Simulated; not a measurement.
# F6FeNb, PBE: a self-consistent calculation at fixed positions

Program: an electronic-structure code (development build), plane waves with its own PAW datasets. The cell matches entry 1000244 of the Crystallography Open Database, at 0.967 times its volume per atom.

## Input

Lengths are in Å, energies in eV and positions fractional. Keys for the starting density, mixing and convergence are left out.

```yaml
crystal:
  lattice:
    - [2.66696474, 1.53977142, 4.66254576]
    - [-2.66696474, 1.53977142, 4.66254576]
    - [0.0, -3.07954283, 4.66254576]
  atoms:
    - { symbol: F, position: [0.3557, 0.1713, 0.7379] }
    - { symbol: F, position: [0.7379, 0.3557, 0.1713] }
    - { symbol: F, position: [0.1713, 0.7379, 0.3557] }
    - { symbol: F, position: [0.6443, 0.8287, 0.2621] }
    - { symbol: F, position: [0.2621, 0.6443, 0.8287] }
    - { symbol: F, position: [0.8287, 0.2621, 0.6443] }
    - { symbol: Fe, position: [0.0, 0.0, 0.0] }
    - { symbol: Nb, position: [0.5, 0.5, 0.5] }
kpoints:
  mp_grid: { grid: [4, 4, 4], shift: [0.0, 0.0, 0.0] }
magnetization:
  spin_polarized: true
scf:
  occupations: { method: fermi_dirac, width: 0.0127 }
hamiltonian:
  pseudopotentials: { kind: paw }
  xc: pbe
basis:
  ecutwfc: 420
```

## Result

- Free energy: -13886.6076 eV per cell, -1735.8260 eV per atom (its zero depends on the PAW datasets)
- Energy extrapolated to zero smearing: -13886.6066 eV per cell
- Valence electrons: 71
- k-points at the start of the run: 36 (the crystal's symmetry wasn't imposed)
- Spin: collinear
- Total spin moment of the cell: about 3.0 μB

Electrons near each atom are the smooth valence density's integral over a sphere (radii in Å: F 0.96, Fe 1.40, Nb 1.40). The spheres may overlap, only waves up to 11 Å⁻¹ are summed, and the values aren't ionic charges. The spin moments are the program's own, from other spheres that don't overlap.

| Atom | Electrons | Spin moment, μB |
|---|---|---|
| F 1 | 6.78 | 0.02 |
| F 2 | 6.78 | 0.02 |
| F 3 | 6.78 | 0.02 |
| F 4 | 6.78 | 0.02 |
| F 5 | 6.78 | 0.02 |
| F 6 | 6.78 | 0.02 |
| Fe 7 | 15.32 | 3.16 |
| Nb 8 | 12.63 | -0.28 |

Long-wave Fourier components of the smooth valence density, as its integral over the cell times exp(-iG·r), in electrons:

| h k l | d, Å | Re | Im |
|---|---|---|---|
| 1 1 1 | 4.662 | 0.61 | 0.00 |
| 1 0 0 | 4.386 | 1.52 | 0.00 |
| 0 1 0 | 4.386 | 1.53 | 0.00 |
| 0 0 1 | 4.386 | 1.55 | 0.00 |
| 1 0 1 | 3.854 | 29.2 | 0.00 |
| 0 1 1 | 3.854 | 29.2 | 0.00 |
| 1 1 0 | 3.854 | 29.2 | 0.00 |
| 2 1 1 | 2.788 | 10.2 | 0.00 |
| 1 2 1 | 2.788 | 10.3 | 0.00 |
| 1 1 2 | 2.788 | 10.3 | 0.00 |
| 1 -1 0 | 2.667 | 3.71 | 0.00 |
| 1 0 -1 | 2.667 | 3.73 | 0.00 |
| 0 1 -1 | 2.667 | 3.75 | 0.00 |
| 2 1 2 | 2.393 | 5.66 | 0.00 |

This state isn't known to be the ground state.
